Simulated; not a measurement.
# O4Cl2Cd2Bi2, a composed functional: a self-consistent calculation at fixed positions

Program: an electronic-structure code (development build), plane waves with its own PAW datasets. The cell is disordered. It was generated, and needn't be a real material.

## Input

Lengths are in Å, energies in eV and positions fractional. Keys for the starting density, mixing and convergence are left out.

```yaml
crystal:
  lattice:
    - [6.314845, -0.140542, -0.233596]
    - [0.514099, 7.000901, 0.074413]
    - [1.235792, -0.925101, 4.618762]
  atoms:
    - { symbol: O, position: [0.568543, 0.077105, 0.802469] }
    - { symbol: O, position: [0.930676, 0.159655, 0.649714] }
    - { symbol: O, position: [0.527552, 0.4539, 0.905337] }
    - { symbol: O, position: [0.204726, 0.954337, 0.840866] }
    - { symbol: Cl, position: [0.729105, 0.966467, 0.15203] }
    - { symbol: Cl, position: [0.797672, 0.332476, 0.292952] }
    - { symbol: Cd, position: [0.93833, 0.550018, 0.824461] }
    - { symbol: Cd, position: [0.55293, 0.710184, 0.55152] }
    - { symbol: Bi, position: [0.112771, 0.811561, 0.334147] }
    - { symbol: Bi, position: [0.269832, 0.269852, 0.27837] }
kpoints:
  mp_grid: { grid: [3, 3, 4], shift: [0.0, 0.5, 0.0] }
magnetization:
  spin_polarized: false
scf:
  occupations: { method: fermi_dirac }
  lower_state_search: "off"
hamiltonian:
  pseudopotentials: { kind: paw }
  xc: { exchange: { rpbe: 0.77, rpw86: 0.23 }, correlation: lyp }
basis:
  ecutwfc: 420
```

## Result

- Free energy: -45807.3665 eV per cell, -4580.7366 eV per atom (its zero depends on the PAW datasets)
- Energy extrapolated to zero smearing: -45807.2266 eV per cell
- Valence electrons: 108
- k-points at the start of the run: 19
- Spin: not polarised

Electrons near each atom are the smooth valence density's integral over a sphere (radii in Å: O 0.95, Cl 1.28, Cd 1.40, Bi 1.40). The spheres may overlap, only waves up to 11 Å⁻¹ are summed, and the values aren't ionic charges.

| Atom | Electrons |
|---|---|
| O 1 | 5.24 |
| O 2 | 5.30 |
| O 3 | 5.33 |
| O 4 | 5.33 |
| Cl 5 | 6.10 |
| Cl 6 | 6.13 |
| Cd 7 | 18.54 |
| Cd 8 | 18.43 |
| Bi 9 | 12.56 |
| Bi 10 | 12.42 |

Long-wave Fourier components of the smooth valence density, as its integral over the cell times exp(-iG·r), in electrons:

| h k l | d, Å | Re | Im |
|---|---|---|---|
| 0 1 0 | 6.901 | -7.48 | 10.9 |
| 1 0 0 | 6.137 | 4.51 | 4.15 |
| 1 1 0 | 4.805 | -7.37 | -11.5 |
| 0 0 1 | 4.673 | -8.07 | 7.53 |
| 1 -1 0 | 4.394 | -0.66 | -5.77 |
| 0 1 -1 | 4.232 | 5.87 | -1.81 |
| 1 0 1 | 4.225 | -5.78 | 1.70 |
| 1 -1 1 | 3.772 | -8.73 | -28.8 |
| 0 1 1 | 3.586 | -10.9 | -21.0 |
| 1 1 1 | 3.456 | 5.76 | 6.99 |
| 0 2 0 | 3.450 | -5.45 | -4.88 |
| 1 0 -1 | 3.358 | 20.7 | 1.24 |
| 1 1 -1 | 3.253 | -19.4 | 22.0 |
| 1 2 0 | 3.130 | 22.0 | 12.0 |

This state isn't known to be the ground state.
